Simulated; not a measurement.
# P4Nd4, PBE: a self-consistent calculation at fixed positions

Program: an electronic-structure code (development build), plane waves with its own PAW datasets. The cell is strained, with displaced atoms. It was generated, and needn't be a real material.

## Input

Lengths are in Å, energies in eV and positions fractional. Keys for the starting density, mixing and convergence are left out.

```yaml
crystal:
  lattice:
    - [-2.788599, 2.837502, 5.81511]
    - [3.084132, -2.92941, 6.00883]
    - [2.890051, 2.837142, 0.050906]
  atoms:
    - { symbol: P, position: [0.254293, 0.251365, 0.999287] }
    - { symbol: P, position: [0.26924, 0.74893, 0.48035] }
    - { symbol: P, position: [0.737182, 0.255035, 0.489326] }
    - { symbol: P, position: [0.747785, 0.745269, 0.993993] }
    - { symbol: Nd, position: [0.001313, 0.993654, 0.992687] }
    - { symbol: Nd, position: [0.999314, 0.478819, 0.471601] }
    - { symbol: Nd, position: [0.506077, 0.983931, 0.464512] }
    - { symbol: Nd, position: [0.508244, 0.495654, 0.996597] }
kpoints:
  mp_grid: { grid: [3, 3, 5], shift: [0.5, 0.5, 0.0] }
magnetization:
  spin_polarized: false
scf:
  occupations: { method: fermi_dirac }
  lower_state_search: "off"
hamiltonian:
  pseudopotentials: { kind: paw }
  xc: pbe
basis:
  ecutwfc: 420
```

## Result

- Free energy: -32352.2805 eV per cell, -4044.0351 eV per atom (its zero depends on the PAW datasets)
- Energy extrapolated to zero smearing: -32351.0879 eV per cell
- Valence electrons: 76
- k-points at the start of the run: 23
- Spin: not polarised

Electrons near each atom are the smooth valence density's integral over a sphere (radii in Å: P 1.39, Nd 1.40). The spheres may overlap, only waves up to 11 Å⁻¹ are summed, and the values aren't ionic charges.

| Atom | Electrons |
|---|---|
| P 1 | 4.55 |
| P 2 | 4.55 |
| P 3 | 4.58 |
| P 4 | 4.58 |
| Nd 5 | 11.48 |
| Nd 6 | 11.51 |
| Nd 7 | 11.54 |
| Nd 8 | 11.55 |

Long-wave Fourier components of the smooth valence density, as the integral over the cell of the density times exp(-iG·r), in electrons:

| h k l | d, Å | Re | Im |
|---|---|---|---|
| 0 1 0 | 6.900 | -0.30 | -0.23 |
| 1 0 0 | 6.606 | -1.01 | 1.02 |
| 1 1 0 | 5.906 | 0.09 | -2.47 |
| 1 -1 0 | 4.111 | 0.16 | 1.21 |
| 0 0 1 | 4.048 | 0.38 | -3.43 |
| 1 2 0 | 3.617 | 0.42 | 1.38 |
| 0 1 1 | 3.536 | 0.05 | 0.21 |
| 2 1 0 | 3.489 | -0.52 | -0.08 |
| 1 0 -1 | 3.453 | 0.48 | -0.58 |
| 1 0 1 | 3.451 | 0.17 | 0.57 |
| 0 2 0 | 3.450 | 20.5 | 4.63 |
| 0 1 -1 | 3.449 | -0.02 | 0.50 |
| 1 1 1 | 3.377 | 19.9 | 4.61 |
| 2 0 0 | 3.303 | 20.3 | -1.15 |

This state isn't known to be the ground state. Spin polarisation was switched off, and a magnetic state may lie much lower.
